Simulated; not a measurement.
# O8S2Li2K2, PBE: a self-consistent calculation at fixed positions

Program: an electronic-structure code (development build), plane waves with its own PAW datasets. The cell is a slab in vacuum. It was generated, and needn't be a real material.

## Input

Lengths are in Å, energies in eV and positions fractional. Keys for the starting density, mixing and convergence are left out.

```yaml
crystal:
  lattice:
    - [12.173469, 0.0, 0.0]
    - [0.158845, 5.186888, 0.0]
    - [0.0, 0.0, 12.846426]
  atoms:
    - { symbol: O, position: [0.89074, 0.11522, 0.069128] }
    - { symbol: O, position: [0.405519, 0.25042, 0.046916] }
    - { symbol: O, position: [0.757123, 0.109737, 0.198908] }
    - { symbol: O, position: [0.341216, 0.826784, 0.111212] }
    - { symbol: O, position: [0.828396, 0.702509, 0.127521] }
    - { symbol: O, position: [0.235959, 0.359321, 0.229443] }
    - { symbol: S, position: [0.801616, 0.98103, 0.105898] }
    - { symbol: S, position: [0.378241, 0.981413, 0.024638] }
    - { symbol: Li, position: [0.355037, 0.47327, 0.157129] }
    - { symbol: Li, position: [0.934389, 0.477018, 0.07256] }
    - { symbol: K, position: [0.111985, 0.989155, 0.082471] }
    - { symbol: K, position: [0.610491, 0.478439, 0.07961] }
    - { symbol: O, position: [0.713901, 0.987493, 0.020794] }
    - { symbol: O, position: [0.045619, 0.48072, 0.184658] }
kpoints:
  mp_grid: { grid: [2, 4, 1], shift: [0.5, 0.0, 0.0] }
magnetization:
  spin_polarized: false
scf:
  occupations: { method: fermi_dirac }
  lower_state_search: "off"
hamiltonian:
  pseudopotentials: { kind: paw }
  xc: pbe
basis:
  ecutwfc: 420
```

## Result

- Free energy: -9822.7747 eV per cell, -701.6268 eV per atom (its zero depends on the PAW datasets)
- Energy extrapolated to zero smearing: -9822.5659 eV per cell
- Valence electrons: 84
- k-points at the start of the run: 4
- Spin: not polarised

Electrons near each atom are the smooth valence density's integral over a sphere (radii in Å: O 0.95, S 1.32, Li 1.40, K 1.40). The spheres may overlap, only waves up to 11 Å⁻¹ are summed, and the values aren't ionic charges.

| Atom | Electrons |
|---|---|
| O 1 | 6.09 |
| O 2 | 5.89 |
| O 3 | 5.91 |
| O 4 | 5.91 |
| O 5 | 5.91 |
| O 6 | 5.27 |
| S 7 | 10.43 |
| S 8 | 7.67 |
| Li 9 | 3.55 |
| Li 10 | 3.35 |
| K 11 | 7.80 |
| K 12 | 7.79 |
| O 13 | 5.84 |
| O 14 | 5.24 |

Long-wave Fourier components of the smooth valence density, as its integral over the cell times exp(-iG·r), in electrons:

| h k l | d, Å | Re | Im |
|---|---|---|---|
| 0 0 1 | 12.846 | 59.4 | -46.7 |
| 1 0 0 | 12.168 | 3.19 | 5.26 |
| 1 0 1 | 8.834 | -0.08 | -0.33 |
| 1 0 -1 | 8.834 | -2.49 | 13.3 |
| 0 0 2 | 6.423 | 14.7 | -52.4 |
| 2 0 0 | 6.084 | -14.2 | 11.6 |
| 1 0 2 | 5.680 | -3.08 | 0.30 |
| 1 0 -2 | 5.680 | -14.0 | 10.9 |
| 2 0 1 | 5.498 | -1.15 | 21.0 |
| 2 0 -1 | 5.498 | -10.7 | -0.26 |
| 0 1 0 | 5.187 | 9.92 | -7.34 |
| 1 1 0 | 4.825 | 0.40 | 7.86 |
| 0 1 1 | 4.810 | 7.94 | -1.49 |
| 0 1 -1 | 4.810 | 17.3 | -3.93 |

This state isn't known to be the ground state.
